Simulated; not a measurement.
# Bi4Co4O12, PBE +U: a self-consistent calculation at fixed positions

Program: an electronic-structure code (development build), plane waves with its own PAW datasets. The cell is a known structure type with other elements put in, at an estimated volume. It was generated, and needn't be a real material.

## Input

Lengths are in Å, energies in eV and positions fractional. Keys for the starting density, mixing and convergence are left out.

```yaml
crystal:
  lattice:
    - [2.77764202, 4.81102814, 0.0]
    - [-5.55528405, 6.41470751, 4.6038026]
    - [2.77764202, 1.60367937, 4.6038026]
  atoms:
    - { symbol: Bi, position: [0.0, 0.0, 0.0] }
    - { symbol: Bi, position: [0.5, 0.5, 0.5] }
    - { symbol: Bi, position: [0.25, 0.25, 0.25] }
    - { symbol: Bi, position: [0.75, 0.75, 0.75] }
    - { symbol: Co, position: [0.168365, 0.610545, 0.052725], spin: 3.0 }
    - { symbol: Co, position: [0.668365, 0.110545, 0.552725], spin: 3.0 }
    - { symbol: Co, position: [0.418365, 0.860545, 0.302725], spin: -3.0 }
    - { symbol: Co, position: [0.918365, 0.360545, 0.802725], spin: -3.0 }
    - { symbol: O, position: [0.303195, 0.761915, 0.095105] }
    - { symbol: O, position: [0.803195, 0.261915, 0.595105] }
    - { symbol: O, position: [0.27702, 0.19915, 0.65787] }
    - { symbol: O, position: [0.77702, 0.69915, 0.15787] }
    - { symbol: O, position: [0.134255, 0.467445, 0.389575] }
    - { symbol: O, position: [0.634255, 0.967445, 0.889575] }
    - { symbol: O, position: [0.089785, 0.011915, 0.345105] }
    - { symbol: O, position: [0.589785, 0.511915, 0.845105] }
    - { symbol: O, position: [0.11596, 0.44915, 0.90787] }
    - { symbol: O, position: [0.61596, 0.94915, 0.40787] }
    - { symbol: O, position: [0.258725, 0.717445, 0.639575] }
    - { symbol: O, position: [0.758725, 0.217445, 0.139575] }
kpoints:
  mp_grid: { grid: [4, 2, 4], shift: [0.5, 0.5, 0.0] }
magnetization:
  spin_polarized: true
scf:
  occupations: { method: fermi_dirac }
hamiltonian:
  pseudopotentials: { kind: paw }
  xc: pbe
  hubbard:
    projectors: all-electron-ortho-atomic
    sites:
      - { species: Co, l: d, u_eff: 2.47 }
      - { species: O, l: p, u_eff: 4.05 }
basis:
  ecutwfc: 420
```

## Result

- Free energy: -76865.8852 eV per cell, -3843.2943 eV per atom (its zero depends on the PAW datasets)
- Energy extrapolated to zero smearing: -76865.8805 eV per cell
- Valence electrons: 200
- k-points at the start of the run: 16
- Spin: collinear
- Total spin moment of the cell: about 0.0 μB

Electrons near each atom are the smooth valence density's integral over a sphere (radii in Å: Bi 1.40, Co 1.39, O 0.95). The spheres may overlap, only waves up to 11 Å⁻¹ are summed, and the values aren't ionic charges. The spin moments are the program's own, from other spheres that don't overlap.

| Atom | Electrons | Spin moment, μB |
|---|---|---|
| Bi 1 | 12.59 | 0.00 |
| Bi 2 | 12.59 | 0.00 |
| Bi 3 | 12.59 | 0.00 |
| Bi 4 | 12.59 | 0.00 |
| Co 5 | 16.80 | 2.87 |
| Co 6 | 16.80 | 2.87 |
| Co 7 | 16.80 | -2.87 |
| Co 8 | 16.80 | -2.87 |
| O 9 | 5.73 | 0.11 |
| O 10 | 5.73 | 0.11 |
| O 11 | 5.73 | 0.09 |
| O 12 | 5.73 | 0.09 |
| O 13 | 5.73 | 0.06 |
| O 14 | 5.73 | 0.06 |
| O 15 | 5.73 | -0.09 |
| O 16 | 5.73 | -0.09 |
| O 17 | 5.73 | -0.06 |
| O 18 | 5.73 | -0.06 |
| O 19 | 5.73 | -0.11 |
| O 20 | 5.73 | -0.11 |

Long-wave Fourier components of the smooth valence density, as the integral over the cell of the density times exp(-iG·r), in electrons:

| h k l | d, Å | Re | Im |
|---|---|---|---|
| 1 1 0 | 4.543 | -0.02 | 0.02 |
| 0 2 0 | 4.543 | 0.01 | 0.02 |
| 1 2 1 | 3.947 | -24.2 | -32.9 |
| 0 1 -1 | 3.947 | -24.2 | 32.9 |
| 1 -1 0 | 3.947 | -24.1 | 32.9 |
| 1 0 -1 | 2.805 | 55.8 | -19.3 |
| 0 3 1 | 2.805 | 55.8 | 19.3 |
| 1 1 2 | 2.805 | 55.8 | 19.3 |
| 1 3 0 | 2.778 | 56.9 | 0.00 |
| 2 1 1 | 2.778 | 56.9 | 0.00 |
| 1 -2 1 | 2.778 | 56.9 | 0.00 |
| 1 3 2 | 2.396 | 0.04 | -0.05 |
| 0 0 2 | 2.396 | -0.05 | 0.06 |
| 1 4 1 | 2.378 | -17.4 | 13.8 |

This state isn't known to be the ground state.
